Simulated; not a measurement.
# Ba2Zn2S2O2, a composed functional: a self-consistent calculation at fixed positions

Program: an electronic-structure code (development build), plane waves with its own PAW datasets. The cell is strained, with displaced atoms. It was generated, and needn't be a real material.

## Input

Lengths are in Å, energies in eV and positions fractional. Keys for the starting density, mixing and convergence are left out.

```yaml
crystal:
  lattice:
    - [3.657465, 0.03469, -0.043874]
    - [1.772458, -6.67464, -0.009407]
    - [0.067744, 0.011927, -6.130487]
  atoms:
    - { symbol: Ba, position: [0.444771, 0.223237, 0.744641] }
    - { symbol: Ba, position: [0.604363, 0.782598, 0.26455] }
    - { symbol: Zn, position: [0.090629, 0.807466, 0.729589] }
    - { symbol: Zn, position: [0.959066, 0.19237, 0.24145] }
    - { symbol: S, position: [0.659048, 0.604007, 0.746517] }
    - { symbol: S, position: [0.266992, 0.38183, 0.265379] }
    - { symbol: O, position: [0.983806, 0.982432, 0.995027] }
    - { symbol: O, position: [0.993466, 0.005185, 0.497867] }
kpoints:
  mp_grid: { grid: [5, 3, 3], shift: [0.5, 0.0, 0.5] }
magnetization:
  spin_polarized: false
scf:
  occupations: { method: fermi_dirac }
  lower_state_search: "off"
hamiltonian:
  pseudopotentials: { kind: paw }
  xc: { exchange: pbe, correlation: none }
basis:
  ecutwfc: 420
```

## Result

- Free energy: -21188.8107 eV per cell, -2648.6013 eV per atom (its zero depends on the PAW datasets)
- Energy extrapolated to zero smearing: -21188.8107 eV per cell
- Valence electrons: 68
- k-points at the start of the run: 23
- Spin: not polarised

Electrons near each atom are the smooth valence density's integral over a sphere (radii in Å: Ba 1.40, Zn 1.40, S 1.32, O 0.95). The spheres may overlap, only waves up to 11 Å⁻¹ are summed, and the values aren't ionic charges.

| Atom | Electrons |
|---|---|
| Ba 1 | 7.41 |
| Ba 2 | 7.40 |
| Zn 3 | 11.82 |
| Zn 4 | 11.95 |
| S 5 | 5.52 |
| S 6 | 5.71 |
| O 7 | 5.65 |
| O 8 | 5.70 |

Long-wave Fourier components of the smooth valence density, as the integral over the cell of the density times exp(-iG·r), in electrons:

| h k l | d, Å | Re | Im |
|---|---|---|---|
| 0 1 0 | 6.691 | 14.1 | 0.05 |
| 0 0 1 | 6.129 | -2.29 | 0.09 |
| 0 1 -1 | 4.527 | 12.5 | -0.61 |
| 0 1 1 | 4.512 | -12.6 | -1.42 |
| 1 0 0 | 3.543 | 16.3 | -1.23 |
| 1 1 0 | 3.511 | 14.4 | -0.57 |
| 0 2 0 | 3.346 | -10.2 | 1.13 |
| 1 0 1 | 3.099 | 4.85 | -1.82 |
| 1 1 1 | 3.075 | -12.6 | 4.24 |
| 0 0 2 | 3.065 | -19.9 | -1.87 |
| 1 0 -1 | 3.037 | -4.97 | 3.82 |
| 1 1 -1 | 3.019 | 12.0 | -4.39 |
| 0 2 -1 | 2.941 | 4.04 | -0.47 |
| 0 2 1 | 2.932 | -2.61 | 0.49 |

This state isn't known to be the ground state.
